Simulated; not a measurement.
# Bi, PBE: a self-consistent calculation at fixed positions

Program: an electronic-structure code (development build), plane waves with its own PAW datasets. The system is an isolated atom, molecule or cluster in a periodic box.

## Input

Lengths are in Å, energies in eV and positions fractional. Keys for the starting density, mixing and convergence are left out.

```yaml
crystal:
  lattice:
    - [7.534511, 0.0, 0.0]
    - [0.0, 8.942226, 0.0]
    - [0.0, 0.0, 9.200541]
  atoms:
    - { symbol: Bi, position: [0.014181, 0.588092, 0.850175] }
kpoints:
  mp_grid: { grid: [1, 1, 1], shift: [0.0, 0.0, 0.0] }
magnetization:
  spin_polarized: false
scf:
  occupations: { method: fermi_dirac }
  lower_state_search: "off"
hamiltonian:
  pseudopotentials: { kind: paw }
  xc: pbe
basis:
  ecutwfc: 420
```

## Result

- Free energy: -12393.0553 eV per cell, -12393.0553 eV per atom (its zero depends on the PAW datasets)
- Energy extrapolated to zero smearing: -12392.8475 eV per cell
- Valence electrons: 15
- k-points at the start of the run: 1
- Spin: not polarised

Electrons near each atom are the smooth valence density's integral over a sphere (radii in Å: Bi 1.40). The spheres may overlap, only waves up to 11 Å⁻¹ are summed, and the values aren't ionic charges.

| Atom | Electrons |
|---|---|
| Bi 1 | 12.65 |

Long-wave Fourier components of the smooth valence density, as its integral over the cell times exp(-iG·r), in electrons:

| h k l | d, Å | Re | Im |
|---|---|---|---|
| 0 0 1 | 9.200 | 8.11 | 11.1 |
| 0 1 0 | 8.942 | -11.7 | 7.20 |
| 1 0 0 | 7.535 | 13.2 | -1.18 |
| 0 1 1 | 6.412 | -11.7 | -4.79 |
| 0 1 -1 | 6.412 | -0.96 | 12.6 |
| 1 0 1 | 5.829 | 8.08 | 9.24 |
| 1 0 -1 | 5.829 | 6.31 | -10.5 |
| 1 1 0 | 5.762 | -9.78 | 7.32 |
| 1 -1 0 | 5.762 | -10.9 | -5.48 |
| 1 1 1 | 4.883 | -10.9 | -3.34 |
| 1 1 -1 | 4.883 | 0.15 | 11.4 |
| 1 -1 1 | 4.883 | -1.87 | -11.2 |
| 1 -1 -1 | 4.883 | -10.1 | 5.22 |
| 0 0 2 | 4.600 | -3.37 | 10.5 |

This state isn't known to be the ground state.
